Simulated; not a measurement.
# NiO2Na2, r2SCAN: a self-consistent calculation at fixed positions

Program: an electronic-structure code (development build), plane waves with its own PAW datasets. The cell is a known structure type with other elements put in, then strained and with its atoms displaced. It was generated, and needn't be a real material.

## Input

Lengths are in Å, energies in eV and positions fractional. Keys for the starting density, mixing and convergence are left out.

```yaml
crystal:
  lattice:
    - [-0.00713, 2.93785, -0.001859]
    - [2.604792, -1.4751, 0.020314]
    - [-0.932299, 1.476105, -8.192975]
  atoms:
    - { symbol: Ni, position: [0.008846, 0.024431, 0.9761] }
    - { symbol: O, position: [0.373199, 0.67554, 0.870265] }
    - { symbol: O, position: [0.632201, 0.373276, 0.125687] }
    - { symbol: Na, position: [0.804926, 0.306433, 0.645155] }
    - { symbol: Na, position: [0.287564, 0.831276, 0.364739] }
kpoints:
  mp_grid: { grid: [7, 7, 3], shift: [0.0, 0.5, 0.0] }
magnetization:
  spin_polarized: false
scf:
  occupations: { method: fermi_dirac }
  lower_state_search: "off"
hamiltonian:
  pseudopotentials: { kind: paw }
  xc: r2scan
basis:
  ecutwfc: 500
```

## Result

- Free energy: -9957.8790 eV per cell, -1991.5758 eV per atom (its zero depends on the PAW datasets)
- Energy extrapolated to zero smearing: -9957.8184 eV per cell
- Valence electrons: 48
- k-points at the start of the run: 74
- Spin: not polarised

Electrons near each atom are the smooth valence density's integral over a sphere (radii in Å: Ni 1.38, O 0.95, Na 1.40). The spheres may overlap, only waves up to 11 Å⁻¹ are summed, and the values aren't ionic charges.

| Atom | Electrons |
|---|---|
| Ni 1 | 18.15 |
| O 2 | 5.70 |
| O 3 | 5.55 |
| Na 4 | 8.45 |
| Na 5 | 8.41 |

Long-wave Fourier components of the smooth valence density, as its integral over the cell times exp(-iG·r), in electrons:

| h k l | d, Å | Re | Im |
|---|---|---|---|
| 0 0 1 | 8.185 | 14.3 | 2.97 |
| 0 0 2 | 4.092 | 11.3 | 4.58 |
| 0 0 3 | 2.728 | 16.3 | 4.31 |
| 0 1 0 | 2.583 | 8.55 | -1.55 |
| 0 1 -1 | 2.552 | 3.92 | 0.06 |
| 1 -1 1 | 2.552 | 11.9 | 2.80 |
| 1 0 0 | 2.541 | 7.51 | -0.82 |
| 1 -1 0 | 2.505 | -1.26 | -0.69 |
| 1 0 1 | 2.496 | 3.21 | 4.23 |
| 0 1 1 | 2.382 | 12.3 | -2.86 |
| 1 -1 2 | 2.373 | 7.65 | 3.74 |
| 1 0 -1 | 2.362 | 12.7 | -4.45 |
| 0 1 -2 | 2.313 | 26.9 | -10.3 |
| 1 -1 -1 | 2.265 | 23.9 | 1.37 |

This state isn't known to be the ground state.
